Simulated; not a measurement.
# Ge8Pt7PdSe8, a composed functional: a self-consistent calculation at fixed positions

Program: an electronic-structure code (development build), plane waves with its own PAW datasets. The cell is a crystal's, with a point defect. It was generated, and needn't be a real material.

## Input

Lengths are in Å, energies in eV and positions fractional. Keys for the starting density, mixing and convergence are left out.

```yaml
crystal:
  lattice:
    - [6.093421, -0.08662, -0.000148]
    - [-0.087588, 6.28051, 6.148601]
    - [0.087294, -5.995283, 5.859565]
  atoms:
    - { symbol: Ge, position: [0.365743, 0.360041, 0.232079] }
    - { symbol: Ge, position: [0.43029, 0.841792, 0.726431] }
    - { symbol: Ge, position: [0.61582, 0.001196, 0.121397] }
    - { symbol: Ge, position: [0.650367, 0.490812, 0.622953] }
    - { symbol: Ge, position: [0.131659, 0.612583, 0.494846] }
    - { symbol: Ge, position: [0.108571, 0.113994, 0.027688] }
    - { symbol: Ge, position: [0.882237, 0.241626, 0.379847] }
    - { symbol: Ge, position: [0.882297, 0.728427, 0.889287] }
    - { symbol: Pt, position: [0.990061, 0.90141, 0.119997] }
    - { symbol: Pt, position: [0.977458, 0.347634, 0.627109] }
    - { symbol: Pt, position: [0.985027, 0.35605, 0.104437] }
    - { symbol: Pt, position: [0.993258, 0.905889, 0.638303] }
    - { symbol: Pt, position: [0.458337, 0.131094, 0.418234] }
    - { symbol: Pd, position: [0.489801, 0.642226, 0.886059] }
    - { symbol: Pt, position: [0.522447, 0.630327, 0.373177] }
    - { symbol: Pt, position: [0.536976, 0.153265, 0.89747] }
    - { symbol: Se, position: [0.604417, 0.401335, 0.018663] }
    - { symbol: Se, position: [0.60516, 0.900384, 0.500293] }
    - { symbol: Se, position: [0.410475, 0.728641, 0.119081] }
    - { symbol: Se, position: [0.348617, 0.228843, 0.620377] }
    - { symbol: Se, position: [0.897786, 0.650242, 0.252926] }
    - { symbol: Se, position: [0.906726, 0.134129, 0.752453] }
    - { symbol: Se, position: [0.149424, 0.005656, 0.389882] }
    - { symbol: Se, position: [0.140185, 0.502785, 0.879368] }
kpoints:
  mp_grid: { grid: [3, 2, 2], shift: [0.0, 0.0, 0.5] }
magnetization:
  spin_polarized: false
scf:
  occupations: { method: fermi_dirac, width: 0.0145 }
  lower_state_search: "off"
hamiltonian:
  pseudopotentials: { kind: paw }
  xc: { exchange: { pbe: 0.83, rpw86: 0.17 }, correlation: pbe }
total_charge: -2
basis:
  ecutwfc: 420
```

## Result

- Free energy: -172906.0658 eV per cell, -7204.4194 eV per atom (its zero depends on the PAW datasets)
- Energy extrapolated to zero smearing: -172906.0634 eV per cell
- Valence electrons: 386
- k-points at the start of the run: 6
- Spin: not polarised

Electrons near each atom are the smooth valence density's integral over a sphere (radii in Å: Ge 1.40, Pt 1.40, Pd 1.40, Se 1.40). The spheres may overlap, only waves up to 11 Å⁻¹ are summed, and the values aren't ionic charges.

| Atom | Electrons |
|---|---|
| Ge 1 | 13.02 |
| Ge 2 | 13.19 |
| Ge 3 | 13.04 |
| Ge 4 | 12.96 |
| Ge 5 | 12.83 |
| Ge 6 | 13.52 |
| Ge 7 | 13.06 |
| Ge 8 | 12.96 |
| Pt 9 | 17.41 |
| Pt 10 | 17.48 |
| Pt 11 | 17.23 |
| Pt 12 | 17.17 |
| Pt 13 | 17.97 |
| Pd 14 | 18.01 |
| Pt 15 | 17.17 |
| Pt 16 | 17.11 |
| Se 17 | 15.39 |
| Se 18 | 15.42 |
| Se 19 | 15.53 |
| Se 20 | 16.01 |
| Se 21 | 15.19 |
| Se 22 | 15.73 |
| Se 23 | 15.61 |
| Se 24 | 15.26 |

Long-wave Fourier components of the smooth valence density, as its integral over the cell times exp(-iG·r), in electrons:

| h k l | d, Å | Re | Im |
|---|---|---|---|
| 0 1 0 | 8.786 | 5.29 | -7.87 |
| 0 0 1 | 8.380 | 2.10 | -0.09 |
| 0 1 -1 | 6.131 | -22.9 | 6.33 |
| 1 0 0 | 6.092 | -1.14 | 1.80 |
| 0 1 1 | 5.999 | -10.1 | 5.08 |
| 1 -1 0 | 5.053 | 11.9 | 12.2 |
| 1 0 1 | 4.975 | -3.61 | 10.1 |
| 1 1 0 | 4.960 | 1.80 | -15.1 |
| 1 0 -1 | 4.881 | 4.58 | 4.72 |
| 0 2 0 | 4.393 | -7.55 | -15.1 |
| 1 -1 1 | 4.384 | -6.25 | 0.82 |
| 1 1 1 | 4.276 | 15.1 | 14.7 |
| 1 -1 -1 | 4.272 | 16.2 | 16.9 |
| 1 1 -1 | 4.261 | 14.2 | 7.10 |

This state isn't known to be the ground state.
